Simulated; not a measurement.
# Cl16C8S, r2SCAN: a self-consistent calculation at fixed positions

Program: an electronic-structure code (development build), plane waves with its own PAW datasets. The cell is a crystal's, with a point defect. It was generated, and needn't be a real material.

## Input

Lengths are in Å, energies in eV and positions fractional. Keys for the starting density, mixing and convergence are left out.

```yaml
crystal:
  lattice:
    - [5.218611, 3.260687, -0.002897]
    - [-3.096747, 5.859165, 0.063789]
    - [-0.247907, -3.929101, 12.152409]
  atoms:
    - { symbol: Cl, position: [0.156364, 0.180468, 0.418427] }
    - { symbol: Cl, position: [0.124486, 0.20089, 0.914462] }
    - { symbol: Cl, position: [0.168509, 0.716866, 0.42218] }
    - { symbol: Cl, position: [0.106715, 0.703223, 0.905846] }
    - { symbol: Cl, position: [0.658279, 0.949315, 0.413786] }
    - { symbol: Cl, position: [0.645207, 0.949631, 0.907592] }
    - { symbol: Cl, position: [0.647551, 0.477059, 0.409413] }
    - { symbol: Cl, position: [0.610148, 0.464758, 0.901453] }
    - { symbol: Cl, position: [0.349635, 0.553232, 0.084403] }
    - { symbol: Cl, position: [0.409943, 0.52224, 0.587611] }
    - { symbol: Cl, position: [0.350994, 0.009611, 0.097481] }
    - { symbol: Cl, position: [0.351555, 0.036179, 0.613334] }
    - { symbol: Cl, position: [0.90837, 0.332411, 0.095971] }
    - { symbol: Cl, position: [0.839407, 0.29408, 0.600991] }
    - { symbol: Cl, position: [0.858606, 0.78821, 0.078012] }
    - { symbol: Cl, position: [0.88009, 0.813824, 0.574161] }
    - { symbol: C, position: [0.971474, 0.002311, 0.006617] }
    - { symbol: C, position: [0.989248, 0.971454, 0.492235] }
    - { symbol: C, position: [0.979846, 0.507111, 0.013597] }
    - { symbol: C, position: [0.006896, 0.50319, 0.496048] }
    - { symbol: C, position: [0.497713, 0.75469, 0.998863] }
    - { symbol: C, position: [0.545934, 0.747462, 0.489888] }
    - { symbol: C, position: [0.507473, 0.251732, 0.015423] }
    - { symbol: C, position: [0.519648, 0.249476, 0.482141] }
    - { symbol: S, position: [0.768101, 0.133827, 0.221399] }
kpoints:
  mp_grid: { grid: [3, 3, 2], shift: [0.0, 0.0, 0.5] }
magnetization:
  spin_polarized: false
scf:
  occupations: { method: fermi_dirac }
  lower_state_search: "off"
hamiltonian:
  pseudopotentials: { kind: paw }
  xc: r2scan
basis:
  ecutwfc: 500
```

## Result

- Free energy: -20214.1536 eV per cell, -808.5661 eV per atom (its zero depends on the PAW datasets)
- Energy extrapolated to zero smearing: -20214.0376 eV per cell
- Valence electrons: 150
- k-points at the start of the run: 9
- Spin: not polarised

Electrons near each atom are the smooth valence density's integral over a sphere (radii in Å: Cl 1.28, C 1.06, S 1.32). The spheres may overlap, only waves up to 11 Å⁻¹ are summed, and the values aren't ionic charges.

| Atom | Electrons |
|---|---|
| Cl 1 | 6.15 |
| Cl 2 | 6.11 |
| Cl 3 | 6.22 |
| Cl 4 | 6.13 |
| Cl 5 | 6.31 |
| Cl 6 | 6.15 |
| Cl 7 | 6.26 |
| Cl 8 | 6.14 |
| Cl 9 | 6.17 |
| Cl 10 | 6.16 |
| Cl 11 | 6.17 |
| Cl 12 | 6.10 |
| Cl 13 | 6.32 |
| Cl 14 | 6.12 |
| Cl 15 | 6.31 |
| Cl 16 | 6.37 |
| C 17 | 3.17 |
| C 18 | 3.39 |
| C 19 | 3.37 |
| C 20 | 3.02 |
| C 21 | 3.16 |
| C 22 | 3.29 |
| C 23 | 2.96 |
| C 24 | 3.15 |
| S 25 | 4.95 |

Long-wave Fourier components of the smooth valence density, as its integral over the cell times exp(-iG·r), in electrons:

| h k l | d, Å | Re | Im |
|---|---|---|---|
| 0 0 1 | 12.182 | 0.77 | -5.33 |
| 0 1 0 | 6.408 | 3.77 | 0.27 |
| 0 1 -1 | 6.349 | 0.56 | 2.88 |
| 0 0 2 | 6.091 | 61.2 | -2.02 |
| 1 0 0 | 6.051 | 1.28 | 6.62 |
| 1 0 -1 | 5.821 | -0.49 | 0.52 |
| 0 1 1 | 5.173 | -3.29 | -2.28 |
| 1 0 1 | 5.090 | 5.91 | -2.45 |
| 0 1 -2 | 5.081 | 0.34 | 8.30 |
| 1 0 -2 | 4.705 | 2.92 | -0.67 |
| 1 1 -1 | 4.656 | -4.43 | 1.01 |
| 1 1 0 | 4.462 | 4.13 | 0.41 |
| 1 -1 0 | 4.339 | 0.85 | 1.32 |
| 1 1 -2 | 4.244 | -0.57 | 1.52 |

This state isn't known to be the ground state.
